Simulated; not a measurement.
# Tl2S4Cr2GaBaGeH, a composed functional: a self-consistent calculation at fixed positions

Program: an electronic-structure code (development build), plane waves with its own PAW datasets. The cell is a stack of two films. It was generated, and needn't be a real material.

## Input

Lengths are in Å, energies in eV and positions fractional. Keys for the starting density, mixing and convergence are left out.

```yaml
crystal:
  lattice:
    - [7.418523, -0.010949, 0.010456]
    - [-0.395342, -5.556032, -0.009296]
    - [0.008868, 0.009899, 6.313797]
  atoms:
    - { symbol: Tl, position: [0.943124, 0.537088, 0.252932] }
    - { symbol: Tl, position: [0.99606, 0.052921, 0.517811] }
    - { symbol: S, position: [0.590093, 0.634365, 0.032185] }
    - { symbol: S, position: [0.645185, 0.152434, 0.338691] }
    - { symbol: Cr, position: [0.410048, 0.954704, 0.106464] }
    - { symbol: Cr, position: [0.484176, 0.45336, 0.374517] }
    - { symbol: S, position: [0.256525, 0.239806, 0.113952] }
    - { symbol: S, position: [0.321032, 0.743947, 0.438926] }
    - { symbol: Ga, position: [0.617109, 0.262658, 0.790459] }
    - { symbol: Ba, position: [0.93295, 0.729021, 0.78967] }
    - { symbol: Ge, position: [0.262834, 0.183966, 0.776019] }
    - { symbol: H, position: [0.61412, 0.603521, 0.781396] }
kpoints:
  mp_grid: { grid: [3, 3, 3], shift: [0.0, 0.5, 0.5] }
magnetization:
  spin_polarized: false
scf:
  occupations: { method: fermi_dirac, width: 0.0381 }
  lower_state_search: "off"
hamiltonian:
  pseudopotentials: { kind: paw }
  xc: { exchange: { slater: 0.62, rpw86: 0.38 }, correlation: pbesol }
basis:
  ecutwfc: 420
```

## Result

- Free energy: -46518.4381 eV per cell, -3876.5365 eV per atom (its zero depends on the PAW datasets)
- Energy extrapolated to zero smearing: -46518.4021 eV per cell
- Valence electrons: 116
- k-points at the start of the run: 14
- Spin: not polarised

Electrons near each atom are the smooth valence density's integral over a sphere (radii in Å: Tl 1.40, S 1.32, Cr 1.40, Ga 1.40, Ba 1.40, Ge 1.40, H 0.66). The spheres may overlap, only waves up to 11 Å⁻¹ are summed, and the values aren't ionic charges.

| Atom | Electrons |
|---|---|
| Tl 1 | 11.27 |
| Tl 2 | 11.52 |
| S 3 | 5.45 |
| S 4 | 5.35 |
| Cr 5 | 13.68 |
| Cr 6 | 13.60 |
| S 7 | 5.65 |
| S 8 | 5.34 |
| Ga 9 | 11.90 |
| Ba 10 | 7.54 |
| Ge 11 | 13.10 |
| H 12 | 0.63 |

Long-wave Fourier components of the smooth valence density, as its integral over the cell times exp(-iG·r), in electrons:

| h k l | d, Å | Re | Im |
|---|---|---|---|
| 1 0 0 | 7.401 | -15.0 | -7.83 |
| 0 0 1 | 6.314 | -1.81 | -4.90 |
| 0 1 0 | 5.557 | 1.95 | -16.6 |
| 1 0 1 | 4.809 | -11.7 | 3.22 |
| 1 0 -1 | 4.797 | -10.3 | -8.95 |
| 1 -1 0 | 4.600 | 7.61 | -24.9 |
| 1 1 0 | 4.302 | -1.66 | -2.39 |
| 0 1 -1 | 4.178 | -9.23 | -9.01 |
| 0 1 1 | 4.165 | 17.9 | 14.3 |
| 1 -1 1 | 3.725 | -2.59 | 4.98 |
| 1 -1 -1 | 3.710 | -21.2 | -21.8 |
| 2 0 0 | 3.700 | 17.9 | 8.60 |
| 1 1 -1 | 3.557 | -18.1 | -9.79 |
| 1 1 1 | 3.554 | -32.6 | -6.78 |

This state isn't known to be the ground state.
